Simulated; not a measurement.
# ClLuO4Bi2, r2SCAN: a self-consistent calculation at fixed positions

Program: an electronic-structure code (development build), plane waves with its own PAW datasets. The cell is a known structure type with other elements put in, at an estimated volume, with no exact symmetry. It was generated, and needn't be a real material.

## Input

Lengths are in Å, energies in eV and positions fractional. Keys for the starting density, mixing and convergence are left out.

```yaml
crystal:
  lattice:
    - [3.63812179, 0.06072811, -0.00968259]
    - [0.06072811, 3.72566975, -0.00382016]
    - [-0.02242758, -0.00884813, 8.78055406]
  atoms:
    - { symbol: Cl, position: [0.032249, 0.040016, 0.488297] }
    - { symbol: Lu, position: [0.994574, 0.04427, 0.998629] }
    - { symbol: O, position: [0.453272, 0.027575, 0.854773] }
    - { symbol: O, position: [0.978836, 0.491117, 0.852619] }
    - { symbol: O, position: [0.5657, 0.997699, 0.16121] }
    - { symbol: O, position: [0.995061, 0.515467, 0.148858] }
    - { symbol: Bi, position: [0.487093, 0.450417, 0.71787] }
    - { symbol: Bi, position: [0.482263, 0.509173, 0.285027] }
kpoints:
  mp_grid: { grid: [5, 5, 2], shift: [0.5, 0.5, 0.5] }
magnetization:
  spin_polarized: false
scf:
  occupations: { method: fermi_dirac }
  lower_state_search: "off"
hamiltonian:
  pseudopotentials: { kind: paw }
  xc: r2scan
basis:
  ecutwfc: 500
```

## Result

- Free energy: -42929.3197 eV per cell, -5366.1650 eV per atom (its zero depends on the PAW datasets)
- Energy extrapolated to zero smearing: -42929.3197 eV per cell
- Valence electrons: 86
- k-points at the start of the run: 25
- Spin: not polarised

Electrons near each atom are the smooth valence density's integral over a sphere (radii in Å: Cl 1.28, Lu 1.40, O 0.95, Bi 1.40). The spheres may overlap, only waves up to 11 Å⁻¹ are summed, and the values aren't ionic charges.

| Atom | Electrons |
|---|---|
| Cl 1 | 6.26 |
| Lu 2 | 23.29 |
| O 3 | 5.86 |
| O 4 | 5.83 |
| O 5 | 5.81 |
| O 6 | 5.81 |
| Bi 7 | 12.93 |
| Bi 8 | 12.87 |

Long-wave Fourier components of the smooth valence density, as its integral over the cell times exp(-iG·r), in electrons:

| h k l | d, Å | Re | Im |
|---|---|---|---|
| 0 0 1 | 8.780 | 25.1 | -0.63 |
| 0 0 2 | 4.390 | -0.55 | 1.86 |
| 0 1 0 | 3.724 | 4.32 | -9.32 |
| 1 0 0 | 3.637 | 5.40 | -0.65 |
| 0 1 -1 | 3.431 | 12.9 | -3.87 |
| 0 1 1 | 3.426 | 21.7 | -4.10 |
| 1 0 -1 | 3.366 | 16.7 | 2.60 |
| 1 0 1 | 3.354 | 20.8 | 2.31 |
| 0 0 3 | 2.927 | 5.74 | 0.88 |
| 0 1 -2 | 2.843 | 31.2 | -4.18 |
| 0 1 2 | 2.837 | 32.3 | -3.05 |
| 1 0 -2 | 2.808 | 30.7 | 0.51 |
| 1 0 2 | 2.793 | 35.6 | 0.57 |
| 1 1 0 | 2.646 | 14.9 | -1.58 |

This state isn't known to be the ground state.
